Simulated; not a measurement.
# Cr4S8Cd2, a composed functional: a self-consistent calculation at fixed positions

Program: an electronic-structure code (development build), plane waves with its own PAW datasets. The cell is strained, with displaced atoms. It was generated, and needn't be a real material.

## Input

Lengths are in Å, energies in eV and positions fractional. Keys for the starting density, mixing and convergence are left out.

```yaml
crystal:
  lattice:
    - [0.12145, 5.020324, 5.116413]
    - [5.172847, 0.114554, 5.123309]
    - [5.255726, 5.110099, 0.031676]
  atoms:
    - { symbol: Cr, position: [0.641828, 0.561132, 0.622193] }
    - { symbol: Cr, position: [0.158857, 0.592093, 0.629632] }
    - { symbol: Cr, position: [0.6211, 0.625172, 0.088893] }
    - { symbol: Cr, position: [0.594871, 0.123991, 0.646262] }
    - { symbol: S, position: [0.350804, 0.414273, 0.368973] }
    - { symbol: S, position: [0.442475, 0.878597, 0.834393] }
    - { symbol: S, position: [0.440297, 0.366831, 0.858505] }
    - { symbol: S, position: [0.88526, 0.414715, 0.849698] }
    - { symbol: S, position: [0.868337, 0.342422, 0.405544] }
    - { symbol: S, position: [0.893939, 0.826633, 0.844782] }
    - { symbol: S, position: [0.415367, 0.801992, 0.365463] }
    - { symbol: S, position: [0.900197, 0.856824, 0.455687] }
    - { symbol: Cd, position: [0.055337, 0.917806, 0.005609] }
    - { symbol: Cd, position: [0.212922, 0.22976, 0.257846] }
  symmetry: { detect: false, time_reversal: true }
kpoints:
  mp_grid: { grid: [3, 3, 3], shift: [0.0, 0.5, 0.0] }
magnetization:
  spin_polarized: true
scf:
  occupations: { method: gaussian, width: 0.1651 }
  lower_state_search: "off"
hamiltonian:
  pseudopotentials: { kind: paw }
  xc:
    exchange: { pbe: { weight: 1.0, kappa: 1.123, mu: 0.1559 } }
    correlation: { lda: 1.0 }
basis:
  ecutwfc: 420
```

## Result

- Free energy: -37311.8828 eV per cell, -2665.1345 eV per atom (its zero depends on the PAW datasets)
- Energy extrapolated to zero smearing: -37311.8802 eV per cell
- Valence electrons: 144
- k-points at the start of the run: 14
- Spin: collinear
- Total spin moment of the cell: about -6.0 μB

Electrons near each atom are the smooth valence density's integral over a sphere (radii in Å: Cr 1.40, S 1.32, Cd 1.40). The spheres may overlap, only waves up to 11 Å⁻¹ are summed, and the values aren't ionic charges. The spin moments are the program's own, from other spheres that don't overlap.

| Atom | Electrons | Spin moment, μB |
|---|---|---|
| Cr 1 | 13.64 | -2.30 |
| Cr 2 | 13.74 | -2.33 |
| Cr 3 | 13.49 | -2.46 |
| Cr 4 | 13.59 | 2.11 |
| S 5 | 5.44 | 0.00 |
| S 6 | 5.79 | 0.02 |
| S 7 | 5.69 | -0.01 |
| S 8 | 5.48 | 0.05 |
| S 9 | 5.88 | 0.01 |
| S 10 | 5.49 | 0.01 |
| S 11 | 5.51 | 0.03 |
| S 12 | 5.45 | 0.00 |
| Cd 13 | 18.78 | 0.00 |
| Cd 14 | 19.22 | 0.00 |

Long-wave Fourier components of the smooth valence density, as its integral over the cell times exp(-iG·r), in electrons:

| h k l | d, Å | Re | Im |
|---|---|---|---|
| 1 1 1 | 5.977 | -10.6 | -2.71 |
| 0 0 1 | 5.928 | -1.79 | 7.20 |
| 0 1 0 | 5.799 | -7.97 | 6.02 |
| 1 0 0 | 5.790 | -0.89 | -5.74 |
| 0 1 1 | 5.150 | 2.45 | 7.60 |
| 1 1 0 | 5.104 | 2.45 | -2.35 |
| 1 0 1 | 5.005 | -7.74 | -8.93 |
| 1 1 2 | 3.664 | 33.3 | -1.68 |
| 1 2 1 | 3.639 | 29.1 | 8.03 |
| 1 0 -1 | 3.612 | 29.3 | 5.05 |
| 2 1 1 | 3.582 | 26.2 | 5.75 |
| 0 1 -1 | 3.565 | 27.2 | 15.7 |
| 1 -1 0 | 3.519 | 24.0 | -11.1 |
| 1 2 2 | 3.138 | 33.7 | -7.51 |

This state isn't known to be the ground state.
